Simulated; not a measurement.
# Pd2Si2La, a composed functional: a self-consistent calculation at fixed positions

Program: an electronic-structure code (development build), plane waves with its own PAW datasets. The cell is a known structure type with other elements put in, at an estimated volume. It was generated, and needn't be a real material.

## Input

Lengths are in Å, energies in eV and positions fractional. Keys for the starting density, mixing and convergence are left out.

```yaml
crystal:
  lattice:
    - [0.0, 4.25537, 0.0]
    - [4.25537, 0.0, 0.0]
    - [2.127685, 2.127685, -5.097375]
  atoms:
    - { symbol: Pd, position: [0.75, 0.25, 0.5] }
    - { symbol: Pd, position: [0.25, 0.75, 0.5] }
    - { symbol: Si, position: [0.375, 0.375, 0.25] }
    - { symbol: Si, position: [0.625, 0.625, 0.75] }
    - { symbol: La, position: [0.0, 0.0, 0.0] }
kpoints:
  mp_grid: { grid: [5, 5, 4], shift: [0.5, 0.5, 0.5] }
magnetization:
  spin_polarized: false
scf:
  occupations: { method: fermi_dirac }
  lower_state_search: "off"
hamiltonian:
  pseudopotentials: { kind: paw }
  xc:
    exchange: { pbe: { weight: 1.0, kappa: 0.835, mu: 0.24 } }
    correlation: { pbe: { weight: 1.0, beta: 0.0486 } }
basis:
  ecutwfc: 420
```

## Result

- Free energy: -21560.0822 eV per cell, -4312.0164 eV per atom (its zero depends on the PAW datasets)
- Energy extrapolated to zero smearing: -21560.0273 eV per cell
- Valence electrons: 55
- k-points at the start of the run: 30
- Spin: not polarised

Electrons near each atom are the smooth valence density's integral over a sphere (radii in Å: Pd 1.40, Si 1.40, La 1.40). The spheres may overlap, only waves up to 11 Å⁻¹ are summed, and the values aren't ionic charges.

| Atom | Electrons |
|---|---|
| Pd 1 | 17.51 |
| Pd 2 | 17.51 |
| Si 3 | 3.56 |
| Si 4 | 3.56 |
| La 5 | 8.22 |

Long-wave Fourier components of the smooth valence density, as its integral over the cell times exp(-iG·r), in electrons:

| h k l | d, Å | Re | Im |
|---|---|---|---|
| 0 0 1 | 5.097 | -23.2 | 0.00 |
| 0 1 0 | 3.927 | 3.11 | 0.00 |
| 0 1 1 | 3.927 | 3.11 | 0.00 |
| 1 0 0 | 3.927 | 3.11 | 0.00 |
| 1 0 1 | 3.927 | 3.11 | 0.00 |
| 1 1 1 | 3.009 | -17.3 | 0.00 |
| 1 -1 0 | 3.009 | -17.2 | 0.00 |
| 0 1 2 | 2.655 | 4.13 | 0.00 |
| 0 1 -1 | 2.655 | 4.14 | 0.00 |
| 1 0 2 | 2.655 | 4.13 | 0.00 |
| 1 0 -1 | 2.655 | 4.14 | 0.00 |
| 1 1 0 | 2.591 | 23.4 | 0.00 |
| 1 1 2 | 2.591 | 23.4 | 0.00 |
| 1 -1 1 | 2.591 | 23.4 | 0.00 |

This state isn't known to be the ground state.
